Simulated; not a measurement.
# AlGe11O24, LDA +U: a self-consistent calculation at fixed positions

Program: an electronic-structure code (development build), plane waves with its own PAW datasets. The cell is a crystal's, with a point defect. It was generated, and needn't be a real material.

## Input

Lengths are in Å, energies in eV and positions fractional. Keys for the starting density, mixing and convergence are left out.

```yaml
crystal:
  lattice:
    - [4.36755772, 4.36755772, 0.0]
    - [-4.36755772, 4.36755772, 0.0]
    - [0.0, 0.0, 8.64776429]
  atoms:
    - { symbol: Al, position: [0.0, 0.0, 0.0] }
    - { symbol: Ge, position: [0.0, 0.0, 0.333333333] }
    - { symbol: Ge, position: [0.0, 0.0, 0.666666667] }
    - { symbol: Ge, position: [0.5, 0.5, 0.0] }
    - { symbol: Ge, position: [0.5, 0.5, 0.333333333] }
    - { symbol: Ge, position: [0.5, 0.5, 0.666666667] }
    - { symbol: Ge, position: [0.5, 0.0, 0.166666667] }
    - { symbol: Ge, position: [0.5, 0.0, 0.5] }
    - { symbol: Ge, position: [0.5, 0.0, 0.833333333] }
    - { symbol: Ge, position: [0.0, 0.5, 0.166666667] }
    - { symbol: Ge, position: [0.0, 0.5, 0.5] }
    - { symbol: Ge, position: [0.0, 0.5, 0.833333333] }
    - { symbol: O, position: [0.304, 0.0, 0.0] }
    - { symbol: O, position: [0.304, 0.0, 0.333333333] }
    - { symbol: O, position: [0.304, 0.0, 0.666666667] }
    - { symbol: O, position: [0.804, 0.5, 0.0] }
    - { symbol: O, position: [0.804, 0.5, 0.333333333] }
    - { symbol: O, position: [0.804, 0.5, 0.666666667] }
    - { symbol: O, position: [0.696, 0.0, 0.0], spin: 1.0 }
    - { symbol: O, position: [0.696, 0.0, 0.333333333] }
    - { symbol: O, position: [0.696, 0.0, 0.666666667] }
    - { symbol: O, position: [0.196, 0.5, 0.0] }
    - { symbol: O, position: [0.196, 0.5, 0.333333333] }
    - { symbol: O, position: [0.196, 0.5, 0.666666667] }
    - { symbol: O, position: [0.5, 0.696, 0.166666667] }
    - { symbol: O, position: [0.5, 0.696, 0.5] }
    - { symbol: O, position: [0.5, 0.696, 0.833333333] }
    - { symbol: O, position: [0.0, 0.196, 0.166666667] }
    - { symbol: O, position: [0.0, 0.196, 0.5] }
    - { symbol: O, position: [0.0, 0.196, 0.833333333] }
    - { symbol: O, position: [0.5, 0.304, 0.166666667] }
    - { symbol: O, position: [0.5, 0.304, 0.5] }
    - { symbol: O, position: [0.5, 0.304, 0.833333333] }
    - { symbol: O, position: [0.0, 0.804, 0.166666667] }
    - { symbol: O, position: [0.0, 0.804, 0.5] }
    - { symbol: O, position: [0.0, 0.804, 0.833333333] }
kpoints:
  mp_grid: { grid: [3, 3, 2], shift: [0.5, 0.5, 0.5] }
magnetization:
  spin_polarized: true
scf:
  occupations: { method: fermi_dirac }
hamiltonian:
  pseudopotentials: { kind: paw }
  xc: lda
  hubbard:
    projectors: all-electron-ortho-atomic
    sites: [{ species: O, l: p, u_eff: 8.86 }]
basis:
  ecutwfc: 420
```

## Result

- Free energy: -60137.8927 eV per cell, -1670.4970 eV per atom (its zero depends on the PAW datasets)
- Energy extrapolated to zero smearing: -60137.8927 eV per cell
- Valence electrons: 301
- k-points at the start of the run: 4
- Spin: collinear

Electrons near each atom are the smooth valence density's integral over a sphere (radii in Å: Al 1.40, Ge 1.40, O 0.95). The spheres may overlap, only waves up to 11 Å⁻¹ are summed, and the values aren't ionic charges. The spin moments are the program's own, from other spheres that don't overlap.

| Atom | Electrons | Spin moment, μB |
|---|---|---|
| Al 1 | 3.99 | 0.00 |
| Ge 2 | 14.48 | 0.00 |
| Ge 3 | 14.48 | 0.00 |
| Ge 4 | 14.47 | 0.00 |
| Ge 5 | 14.46 | 0.00 |
| Ge 6 | 14.46 | 0.00 |
| Ge 7 | 14.48 | 0.00 |
| Ge 8 | 14.48 | 0.00 |
| Ge 9 | 14.48 | 0.00 |
| Ge 10 | 14.48 | 0.00 |
| Ge 11 | 14.47 | 0.00 |
| Ge 12 | 14.48 | 0.00 |
| O 13 | 5.90 | 0.00 |
| O 14 | 5.91 | 0.00 |
| O 15 | 5.91 | 0.00 |
| O 16 | 5.91 | 0.00 |
| O 17 | 5.91 | 0.00 |
| O 18 | 5.91 | 0.00 |
| O 19 | 5.61 | 0.78 |
| O 20 | 5.90 | 0.00 |
| O 21 | 5.90 | 0.00 |
| O 22 | 5.90 | 0.00 |
| O 23 | 5.91 | 0.00 |
| O 24 | 5.91 | 0.00 |
| O 25 | 5.90 | 0.01 |
| O 26 | 5.91 | 0.00 |
| O 27 | 5.90 | 0.01 |
| O 28 | 5.91 | 0.01 |
| O 29 | 5.91 | 0.00 |
| O 30 | 5.91 | 0.01 |
| O 31 | 5.90 | 0.01 |
| O 32 | 5.91 | 0.00 |
| O 33 | 5.90 | 0.01 |
| O 34 | 5.91 | 0.01 |
| O 35 | 5.91 | 0.00 |
| O 36 | 5.91 | 0.01 |

Long-wave Fourier components of the smooth valence density, as its integral over the cell times exp(-iG·r), in electrons:

| h k l | d, Å | Re | Im |
|---|---|---|---|
| 0 0 1 | 8.648 | -10.8 | 0.00 |
| 0 1 0 | 6.177 | -10.6 | 0.00 |
| 1 0 0 | 6.177 | -10.1 | -0.31 |
| 0 1 1 | 5.026 | -10.3 | 0.00 |
| 0 1 -1 | 5.026 | -10.3 | 0.00 |
| 1 0 1 | 5.026 | -9.92 | -0.34 |
| 1 0 -1 | 5.026 | -9.92 | -0.34 |
| 1 1 0 | 4.368 | -9.77 | -0.33 |
| 1 -1 0 | 4.368 | -9.77 | -0.33 |
| 0 0 2 | 4.324 | -10.2 | 0.00 |
| 1 1 1 | 3.899 | -9.55 | -0.30 |
| 1 1 -1 | 3.899 | -9.55 | -0.30 |
| 1 -1 1 | 3.899 | -9.55 | -0.30 |
| 1 -1 -1 | 3.899 | -9.55 | -0.30 |

This state isn't known to be the ground state.
